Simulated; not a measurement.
# Ni2Os2O4, PBE +U: a self-consistent calculation at fixed positions

Program: an electronic-structure code (development build), plane waves with its own PAW datasets. The cell is a known structure type with other elements put in, at an estimated volume. It was generated, and needn't be a real material.

## Input

Lengths are in Å, energies in eV and positions fractional. Keys for the starting density, mixing and convergence are left out.

```yaml
crystal:
  lattice:
    - [5.5954694, 0.0, 0.0]
    - [-1.39886785, 2.42291116, 0.0]
    - [0.0, -1.61527111, 5.82900806]
  atoms:
    - { symbol: Ni, position: [0.25, 0.0, 0.5] }
    - { symbol: Ni, position: [0.75, 0.0, 0.5] }
    - { symbol: Os, position: [0.0, 0.0, 0.0] }
    - { symbol: Os, position: [0.5, 0.0, 0.0] }
    - { symbol: O, position: [0.05775, 0.231, 0.3465] }
    - { symbol: O, position: [0.55775, 0.231, 0.3465] }
    - { symbol: O, position: [0.44225, 0.769, 0.6535] }
    - { symbol: O, position: [0.94225, 0.769, 0.6535] }
kpoints:
  mp_grid: { grid: [4, 8, 3], shift: [0.5, 0.5, 0.0] }
magnetization:
  spin_polarized: true
scf:
  occupations: { method: fermi_dirac }
hamiltonian:
  pseudopotentials: { kind: paw }
  xc: pbe
  hubbard:
    projectors: all-electron-ortho-atomic
    sites:
      - { species: Ni, l: d, u_eff: 2.17 }
      - { species: Os, l: d, u_eff: 3.93 }
basis:
  ecutwfc: 420
```

## Result

- Free energy: -36701.8723 eV per cell, -4587.7340 eV per atom (its zero depends on the PAW datasets)
- Energy extrapolated to zero smearing: -36701.8170 eV per cell
- Valence electrons: 92
- k-points at the start of the run: 48 (the crystal's symmetry wasn't imposed)
- Spin: collinear
- Total spin moment of the cell: about 0.3 μB

Electrons near each atom are the smooth valence density's integral over a sphere (radii in Å: Ni 1.38, Os 1.40, O 0.95). The spheres may overlap, only waves up to 11 Å⁻¹ are summed, and the values aren't ionic charges. The spin moments are the program's own, from other spheres that don't overlap.

| Atom | Electrons | Spin moment, μB |
|---|---|---|
| Ni 1 | 19.55 | -0.85 |
| Ni 2 | 19.55 | -0.85 |
| Os 3 | 14.94 | 0.66 |
| Os 4 | 14.94 | 0.65 |
| O 5 | 5.84 | 0.00 |
| O 6 | 5.84 | 0.00 |
| O 7 | 5.84 | 0.00 |
| O 8 | 5.84 | 0.00 |

Long-wave Fourier components of the smooth valence density, as its integral over the cell times exp(-iG·r), in electrons:

| h k l | d, Å | Re | Im |
|---|---|---|---|
| 0 0 1 | 5.829 | -18.3 | 0.00 |
| 0 0 2 | 2.914 | 38.3 | 0.00 |
| 0 1 -1 | 2.400 | 0.78 | 0.00 |
| 2 -1 0 | 2.400 | 0.76 | 0.00 |
| 2 0 0 | 2.400 | 0.77 | 0.00 |
| 0 1 0 | 2.335 | 38.3 | 0.00 |
| 2 -1 1 | 2.335 | 38.3 | 0.00 |
| 2 0 -1 | 2.335 | 38.3 | 0.00 |
| 0 1 -2 | 2.119 | 20.6 | 0.00 |
| 2 -1 -1 | 2.119 | 20.6 | 0.00 |
| 2 0 1 | 2.119 | 20.6 | 0.00 |
| 0 1 1 | 1.992 | -21.3 | 0.00 |
| 2 -1 2 | 1.992 | -21.3 | 0.00 |
| 2 0 -2 | 1.992 | -21.3 | 0.00 |

This state isn't known to be the ground state.
